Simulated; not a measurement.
# Hg8Ba2S6, r2SCAN: a self-consistent calculation at fixed positions

Program: an electronic-structure code (development build), plane waves with its own PAW datasets. The cell is a known structure type with other elements put in, at an estimated volume. It was generated, and needn't be a real material.

## Input

Lengths are in Å, energies in eV and positions fractional. Keys for the starting density, mixing and convergence are left out.

```yaml
crystal:
  lattice:
    - [4.547187, 0.0, 0.0]
    - [2.273593, -7.76671, 0.0]
    - [0.0, 0.0, -11.622642]
  atoms:
    - { symbol: Hg, position: [0.1076, 0.7848, 0.4691] }
    - { symbol: Hg, position: [0.8924, 0.2152, 0.9691] }
    - { symbol: Hg, position: [0.8924, 0.2152, 0.5309] }
    - { symbol: Hg, position: [0.1076, 0.7848, 0.0309] }
    - { symbol: Ba, position: [0.2456, 0.5088, 0.75] }
    - { symbol: Ba, position: [0.7544, 0.4912, 0.25] }
    - { symbol: S, position: [0.0684, 0.8632, 0.25] }
    - { symbol: S, position: [0.9316, 0.1368, 0.75] }
    - { symbol: S, position: [0.6492, 0.7016, 0.5536] }
    - { symbol: S, position: [0.3508, 0.2984, 0.0536] }
    - { symbol: S, position: [0.3508, 0.2984, 0.4464] }
    - { symbol: S, position: [0.6492, 0.7016, 0.9464] }
    - { symbol: Hg, position: [0.4977, 0.0046, 0.6268] }
    - { symbol: Hg, position: [0.5023, 0.9954, 0.1268] }
    - { symbol: Hg, position: [0.5023, 0.9954, 0.3732] }
    - { symbol: Hg, position: [0.4977, 0.0046, 0.8732] }
kpoints:
  mp_grid: { grid: [4, 3, 2], shift: [0.5, 0.0, 0.0] }
magnetization:
  spin_polarized: false
scf:
  occupations: { method: fermi_dirac }
  lower_state_search: "off"
hamiltonian:
  pseudopotentials: { kind: paw }
  xc: r2scan
basis:
  ecutwfc: 500
```

## Result

- Free energy: -127989.3646 eV per cell, -7999.3353 eV per atom (its zero depends on the PAW datasets)
- Energy extrapolated to zero smearing: -127989.2255 eV per cell
- Valence electrons: 216
- k-points at the start of the run: 12
- Spin: not polarised

Electrons near each atom are the smooth valence density's integral over a sphere (radii in Å: Hg 1.40, Ba 1.40, S 1.32). The spheres may overlap, only waves up to 11 Å⁻¹ are summed, and the values aren't ionic charges.

| Atom | Electrons |
|---|---|
| Hg 1 | 18.66 |
| Hg 2 | 18.66 |
| Hg 3 | 18.66 |
| Hg 4 | 18.66 |
| Ba 5 | 7.26 |
| Ba 6 | 7.26 |
| S 7 | 5.25 |
| S 8 | 5.25 |
| S 9 | 5.34 |
| S 10 | 5.34 |
| S 11 | 5.34 |
| S 12 | 5.34 |
| Hg 13 | 18.65 |
| Hg 14 | 18.65 |
| Hg 15 | 18.65 |
| Hg 16 | 18.65 |

Long-wave Fourier components of the smooth valence density, as its integral over the cell times exp(-iG·r), in electrons:

| h k l | d, Å | Re | Im |
|---|---|---|---|
| 0 1 0 | 7.767 | 74.3 | 0.00 |
| 0 1 1 | 6.458 | 15.4 | 0.00 |
| 0 1 -1 | 6.458 | -15.4 | 0.00 |
| 0 0 2 | 5.811 | 54.5 | 0.00 |
| 0 1 2 | 4.653 | 13.5 | 0.00 |
| 0 1 -2 | 4.653 | 13.5 | 0.00 |
| 1 0 0 | 4.364 | -15.9 | 0.00 |
| 1 1 0 | 4.364 | -15.9 | 0.00 |
| 1 0 1 | 4.085 | -3.85 | 0.00 |
| 1 0 -1 | 4.085 | 3.85 | 0.00 |
| 1 1 1 | 4.085 | 3.85 | 0.00 |
| 1 1 -1 | 4.085 | -3.85 | 0.00 |
| 0 2 0 | 3.883 | 2.10 | 0.00 |
| 0 2 1 | 3.683 | 17.9 | 0.00 |

This state isn't known to be the ground state.
